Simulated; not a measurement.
# PClBa2, PBE with spin-orbit coupling: a self-consistent calculation at fixed positions

Program: an electronic-structure code (development build), plane waves with its own PAW datasets. The cell is strained, with displaced atoms. It was generated, and needn't be a real material.

## Input

Lengths are in Å, energies in eV and positions fractional. Keys for the starting density, mixing and convergence are left out.

```yaml
crystal:
  lattice:
    - [2.366989, 4.055037, 0.042692]
    - [-2.288614, 4.009787, -0.003142]
    - [-2.239817, 1.358835, 7.617404]
  atoms:
    - { symbol: P, position: [0.561469, 0.993192, 0.475871] }
    - { symbol: Cl, position: [0.9087, 0.096266, 0.010788] }
    - { symbol: Ba, position: [0.112489, 0.572107, 0.684007] }
    - { symbol: Ba, position: [0.716178, 0.527158, 0.238306] }
kpoints:
  mp_grid: { grid: [5, 5, 3], shift: [0.5, 0.0, 0.0] }
magnetization:
  noncollinear: true
  spin_orbit: true
scf:
  occupations: { method: cold, width: 0.1179 }
hamiltonian:
  pseudopotentials: { kind: paw_fr }
  xc: pbe
basis:
  ecutwfc: 420
```

## Result

- Free energy: -13749.4850 eV per cell, -3437.3713 eV per atom (its zero depends on the PAW datasets)
- Energy extrapolated to zero smearing: -13749.4850 eV per cell
- Valence electrons: 32
- k-points at the start of the run: 38
- Spin: spinor wavefunctions, with every site's spin moment under 0.01 μB

Electrons near each atom are the smooth valence density's integral over a sphere (radii in Å: P 1.39, Cl 1.28, Ba 1.40). The spheres may overlap, only waves up to 11 Å⁻¹ are summed, and the values aren't ionic charges.

| Atom | Electrons |
|---|---|
| P 1 | 4.57 |
| Cl 2 | 6.23 |
| Ba 3 | 7.48 |
| Ba 4 | 7.39 |

Long-wave Fourier components of the smooth valence density, as its integral over the cell times exp(-iG·r), in electrons:

| h k l | d, Å | Re | Im |
|---|---|---|---|
| 0 0 1 | 7.632 | -0.94 | -1.81 |
| 1 0 0 | 4.018 | 4.04 | 5.59 |
| 1 1 0 | 3.964 | 0.08 | 0.52 |
| 0 1 1 | 3.930 | 1.09 | -3.67 |
| 0 0 2 | 3.816 | -0.89 | -4.17 |
| 1 1 1 | 3.814 | -0.78 | -5.23 |
| 1 0 -1 | 3.805 | -3.09 | -1.48 |
| 0 1 0 | 3.788 | -2.56 | 0.41 |
| 1 0 1 | 3.349 | 11.1 | 6.44 |
| 1 1 -1 | 3.281 | 14.1 | -1.11 |
| 0 1 2 | 3.259 | 12.7 | -0.55 |
| 1 1 2 | 3.040 | 4.37 | 1.74 |
| 0 1 -1 | 3.030 | 3.02 | -2.79 |
| 1 0 -2 | 3.008 | 1.36 | 3.52 |

This state isn't known to be the ground state.
